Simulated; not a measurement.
# Os2PrSi2, r2SCAN: a self-consistent calculation at fixed positions

Program: an electronic-structure code (development build), plane waves with its own PAW datasets. The cell is a crystal's, with a point defect. It was generated, and needn't be a real material.

## Input

Lengths are in Å, energies in eV and positions fractional. Keys for the starting density, mixing and convergence are left out.

```yaml
crystal:
  lattice:
    - [0.005282, 4.231252, 0.001698]
    - [4.218532, 0.005282, -0.001062]
    - [2.113132, 2.116309, -4.874962]
  atoms:
    - { symbol: Os, position: [0.753985, 0.241851, 0.532363] }
    - { symbol: Os, position: [0.220705, 0.726929, 0.515414] }
    - { symbol: Pr, position: [0.999305, 0.051489, 0.987813] }
    - { symbol: Si, position: [0.345356, 0.405725, 0.254961] }
    - { symbol: Si, position: [0.644333, 0.562504, 0.764573] }
kpoints:
  mp_grid: { grid: [5, 5, 4], shift: [0.5, 0.5, 0.5] }
magnetization:
  spin_polarized: false
scf:
  occupations: { method: gaussian, width: 0.0146 }
  lower_state_search: standard
hamiltonian:
  pseudopotentials: { kind: paw }
  xc: r2scan
basis:
  ecutwfc: 500
```

## Result

- Free energy: -31023.1002 eV per cell, -6204.6200 eV per atom (its zero depends on the PAW datasets)
- Energy extrapolated to zero smearing: -31023.0989 eV per cell
- Valence electrons: 53
- k-points at the start of the run: 50
- Spin: not polarised

Electrons near each atom are the smooth valence density's integral over a sphere (radii in Å: Os 1.40, Pr 1.40, Si 1.40). The spheres may overlap, only waves up to 11 Å⁻¹ are summed, and the values aren't ionic charges.

| Atom | Electrons |
|---|---|
| Os 1 | 15.16 |
| Os 2 | 15.12 |
| Pr 3 | 10.45 |
| Si 4 | 3.95 |
| Si 5 | 4.35 |

Long-wave Fourier components of the smooth valence density, as the integral over the cell of the density times exp(-iG·r), in electrons:

| h k l | d, Å | Re | Im |
|---|---|---|---|
| 0 0 1 | 4.875 | -16.1 | 4.57 |
| 1 0 0 | 3.883 | 7.74 | 0.17 |
| 1 0 1 | 3.880 | 0.82 | 0.97 |
| 0 1 1 | 3.872 | 7.78 | -2.08 |
| 0 1 0 | 3.871 | 2.75 | -2.90 |
| 1 1 1 | 2.991 | -10.3 | -1.67 |
| 1 -1 0 | 2.984 | -11.1 | 1.99 |
| 1 0 -1 | 2.579 | 4.53 | -0.41 |
| 1 0 2 | 2.576 | 8.06 | -0.10 |
| 0 1 2 | 2.575 | 2.99 | -0.25 |
| 0 1 -1 | 2.574 | 4.40 | -1.60 |
| 1 1 0 | 2.550 | 18.7 | 1.31 |
| 1 1 2 | 2.549 | 18.4 | -2.48 |
| 1 -1 -1 | 2.546 | 18.4 | 3.04 |

This state isn't known to be the ground state. Spin polarisation was switched off, and a magnetic state may lie much lower.
